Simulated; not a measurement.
# Sc2P2O8, PBE: a self-consistent calculation at fixed positions

Program: an electronic-structure code (development build), plane waves with its own PAW datasets. The cell is a slab in vacuum. It was generated, and needn't be a real material.

## Input

Lengths are in Å, energies in eV and positions fractional. Keys for the starting density, mixing and convergence are left out.

```yaml
crystal:
  lattice:
    - [5.636311, 0.0, 0.0]
    - [2.475406, 4.887707, 0.0]
    - [0.0, 0.0, 13.294969]
  atoms:
    - { symbol: Sc, position: [0.439393, 0.337387, 0.207155] }
    - { symbol: Sc, position: [0.90274, 0.328383, 0.032302] }
    - { symbol: P, position: [0.415087, 0.866125, 0.030431] }
    - { symbol: P, position: [0.910604, 0.804543, 0.206462] }
    - { symbol: O, position: [0.695162, 0.394532, 0.322841] }
    - { symbol: O, position: [0.882567, 0.080026, 0.139266] }
    - { symbol: O, position: [0.35413, 0.119819, 0.090573] }
    - { symbol: O, position: [0.692223, 0.88484, 0.267119] }
    - { symbol: O, position: [0.168049, 0.733987, 0.260838] }
    - { symbol: O, position: [0.231627, 0.26664, 0.323378] }
    - { symbol: O, position: [0.996152, 0.588565, 0.142634] }
    - { symbol: O, position: [0.496186, 0.571756, 0.098009] }
kpoints:
  mp_grid: { grid: [4, 4, 1], shift: [0.5, 0.0, 0.0] }
magnetization:
  spin_polarized: false
scf:
  occupations: { method: fermi_dirac }
  lower_state_search: "off"
hamiltonian:
  pseudopotentials: { kind: paw }
  xc: pbe
basis:
  ecutwfc: 420
```

## Result

- Free energy: -10317.8001 eV per cell, -859.8167 eV per atom (its zero depends on the PAW datasets)
- Energy extrapolated to zero smearing: -10317.5891 eV per cell
- Valence electrons: 80
- k-points at the start of the run: 8
- Spin: not polarised

Electrons near each atom are the smooth valence density's integral over a sphere (radii in Å: Sc 1.40, P 1.39, O 0.95). The spheres may overlap, only waves up to 11 Å⁻¹ are summed, and the values aren't ionic charges.

| Atom | Electrons |
|---|---|
| Sc 1 | 9.91 |
| Sc 2 | 9.54 |
| P 3 | 6.36 |
| P 4 | 11.42 |
| O 5 | 5.20 |
| O 6 | 5.77 |
| O 7 | 5.91 |
| O 8 | 6.02 |
| O 9 | 5.86 |
| O 10 | 5.23 |
| O 11 | 6.13 |
| O 12 | 5.74 |

Long-wave Fourier components of the smooth valence density, as its integral over the cell times exp(-iG·r), in electrons:

| h k l | d, Å | Re | Im |
|---|---|---|---|
| 0 0 1 | 13.295 | 29.6 | -56.2 |
| 0 0 2 | 6.647 | -15.1 | -22.7 |
| 1 0 0 | 5.028 | -0.91 | 1.02 |
| 0 1 0 | 4.888 | -7.07 | -9.70 |
| 1 1 0 | 4.733 | 0.14 | 3.39 |
| 1 0 1 | 4.703 | 1.73 | 3.15 |
| 1 0 -1 | 4.703 | 1.97 | -0.66 |
| 0 1 1 | 4.588 | -5.69 | 1.29 |
| 0 1 -1 | 4.588 | 3.00 | -8.81 |
| 1 1 1 | 4.459 | 13.6 | -7.16 |
| 1 1 -1 | 4.459 | -11.3 | -6.91 |
| 0 0 3 | 4.432 | 2.66 | -2.02 |
| 1 0 2 | 4.010 | 3.16 | 0.15 |
| 1 0 -2 | 4.010 | 2.83 | 2.85 |

This state isn't known to be the ground state.
